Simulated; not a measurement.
# K4P4Ni2, PBE: a self-consistent calculation at fixed positions

Program: an electronic-structure code (development build), plane waves with its own PAW datasets. The cell is disordered. It was generated, and needn't be a real material.

## Input

Lengths are in Å, energies in eV and positions fractional. Keys for the starting density, mixing and convergence are left out.

```yaml
crystal:
  lattice:
    - [6.655412, -1.089017, 0.258572]
    - [-0.287621, 5.697815, 0.976706]
    - [0.614202, -0.814752, 6.861791]
  atoms:
    - { symbol: K, position: [0.424906, 0.666466, 0.251496] }
    - { symbol: K, position: [0.401032, 0.634587, 0.757428] }
    - { symbol: K, position: [0.865967, 0.485399, 0.829619] }
    - { symbol: K, position: [0.582041, 0.189532, 0.486238] }
    - { symbol: P, position: [0.133584, 0.29876, 0.523988] }
    - { symbol: P, position: [0.453554, 0.193739, 0.994891] }
    - { symbol: P, position: [0.097543, 0.917005, 0.405399] }
    - { symbol: P, position: [0.12959, 0.241695, 0.16259] }
    - { symbol: Ni, position: [0.931099, 0.565984, 0.252474] }
    - { symbol: Ni, position: [0.771801, 0.957733, 0.948725] }
kpoints:
  mp_grid: { grid: [3, 3, 3], shift: [0.5, 0.5, 0.5] }
magnetization:
  spin_polarized: false
scf:
  occupations: { method: fermi_dirac }
  lower_state_search: "off"
hamiltonian:
  pseudopotentials: { kind: paw }
  xc: pbe
basis:
  ecutwfc: 420
```

## Result

- Free energy: -20849.4969 eV per cell, -2084.9497 eV per atom (its zero depends on the PAW datasets)
- Energy extrapolated to zero smearing: -20849.3593 eV per cell
- Valence electrons: 92
- k-points at the start of the run: 14
- Spin: not polarised

Electrons near each atom are the smooth valence density's integral over a sphere (radii in Å: K 1.40, P 1.39, Ni 1.38). The spheres may overlap, only waves up to 11 Å⁻¹ are summed, and the values aren't ionic charges.

| Atom | Electrons |
|---|---|
| K 1 | 7.96 |
| K 2 | 7.88 |
| K 3 | 7.94 |
| K 4 | 7.86 |
| P 5 | 4.35 |
| P 6 | 4.27 |
| P 7 | 4.35 |
| P 8 | 4.35 |
| Ni 9 | 17.19 |
| Ni 10 | 17.06 |

Long-wave Fourier components of the smooth valence density, as its integral over the cell times exp(-iG·r), in electrons:

| h k l | d, Å | Re | Im |
|---|---|---|---|
| 0 0 1 | 6.844 | 11.0 | -10.6 |
| 1 0 0 | 6.529 | 7.90 | 15.9 |
| 0 1 0 | 5.652 | -8.57 | 6.14 |
| 1 0 1 | 5.144 | -1.76 | 3.91 |
| 1 -1 0 | 4.803 | -8.06 | 5.90 |
| 0 1 1 | 4.536 | 13.5 | 17.3 |
| 1 0 -1 | 4.392 | 7.07 | 27.1 |
| 0 1 -1 | 4.199 | 4.00 | -3.62 |
| 1 -1 1 | 4.025 | -5.55 | 19.8 |
| 1 1 0 | 3.887 | -12.2 | 10.1 |
| 1 -1 -1 | 3.844 | 19.5 | 6.57 |
| 1 1 1 | 3.617 | -9.52 | 19.3 |
| 0 0 2 | 3.422 | -7.31 | 15.0 |
| 2 0 0 | 3.264 | 4.63 | 20.2 |

This state isn't known to be the ground state.
